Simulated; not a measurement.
# Li4V2, a composed functional: a self-consistent calculation at fixed positions

Program: an electronic-structure code (development build), plane waves with its own PAW datasets. The cell is a known structure type with other elements put in, at an estimated volume. It was generated, and needn't be a real material.

## Input

Lengths are in Å, energies in eV and positions fractional. Keys for the starting density, mixing and convergence are left out.

```yaml
crystal:
  lattice:
    - [4.39993564, 0.0, 0.0]
    - [2.19996782, -4.60151052, 0.0]
    - [0.0, 0.0, -4.20896921]
  atoms:
    - { symbol: Li, position: [0.412, 0.176, 0.75] }
    - { symbol: Li, position: [0.588, 0.824, 0.25] }
    - { symbol: V, position: [0.0763, 0.8474, 0.75], spin: 2.0 }
    - { symbol: V, position: [0.9237, 0.1526, 0.25], spin: 2.0 }
    - { symbol: Li, position: [0.757, 0.486, 0.75] }
    - { symbol: Li, position: [0.243, 0.514, 0.25] }
kpoints:
  mp_grid: { grid: [5, 4, 4], shift: [0, 0, 0] }
magnetization:
  spin_polarized: true
scf:
  occupations: { method: fermi_dirac }
hamiltonian:
  pseudopotentials: { kind: paw }
  xc:
    exchange: pbe
    correlation: pbe
    exx: { coeff: 0.379, omega: 0.222 }
basis:
  ecutwfc: 420
```

## Result

- Free energy: -6638.5715 eV per cell, -1106.4286 eV per atom (its zero depends on the PAW datasets)
- Energy extrapolated to zero smearing: -6638.5554 eV per cell
- Valence electrons: 38
- k-points at the start of the run: 33
- Spin: collinear
- Total spin moment of the cell: about 0.0 μB

Electrons near each atom are the smooth valence density's integral over a sphere (radii in Å: Li 1.40, V 1.40). The spheres may overlap, only waves up to 11 Å⁻¹ are summed, and the values aren't ionic charges. The spin moments are the program's own, from other spheres that don't overlap.

| Atom | Electrons | Spin moment, μB |
|---|---|---|
| Li 1 | 2.95 | 0.07 |
| Li 2 | 2.95 | -0.07 |
| V 3 | 12.06 | 2.66 |
| V 4 | 12.06 | -2.66 |
| Li 5 | 2.97 | 0.04 |
| Li 6 | 2.97 | -0.04 |

Long-wave Fourier components of the smooth valence density, as its integral over the cell times exp(-iG·r), in electrons:

| h k l | d, Å | Re | Im |
|---|---|---|---|
| 0 1 0 | 4.601 | 9.63 | 0.00 |
| 1 0 0 | 3.970 | 14.1 | 0.00 |
| 1 1 0 | 3.970 | 14.1 | 0.00 |
| 0 1 1 | 3.106 | -10.1 | 0.00 |
| 0 1 -1 | 3.106 | 10.1 | 0.00 |
| 1 0 1 | 2.888 | 5.72 | 0.00 |
| 1 0 -1 | 2.888 | -5.72 | 0.00 |
| 1 1 1 | 2.888 | -5.72 | 0.00 |
| 1 1 -1 | 2.888 | 5.72 | 0.00 |
| 1 2 0 | 2.516 | 1.77 | 0.00 |
| 1 -1 0 | 2.516 | 1.77 | 0.00 |
| 0 2 0 | 2.301 | -3.34 | 0.00 |
| 2 1 0 | 2.200 | 19.2 | 0.00 |
| 1 2 1 | 2.160 | -18.6 | 0.00 |

This state isn't known to be the ground state.
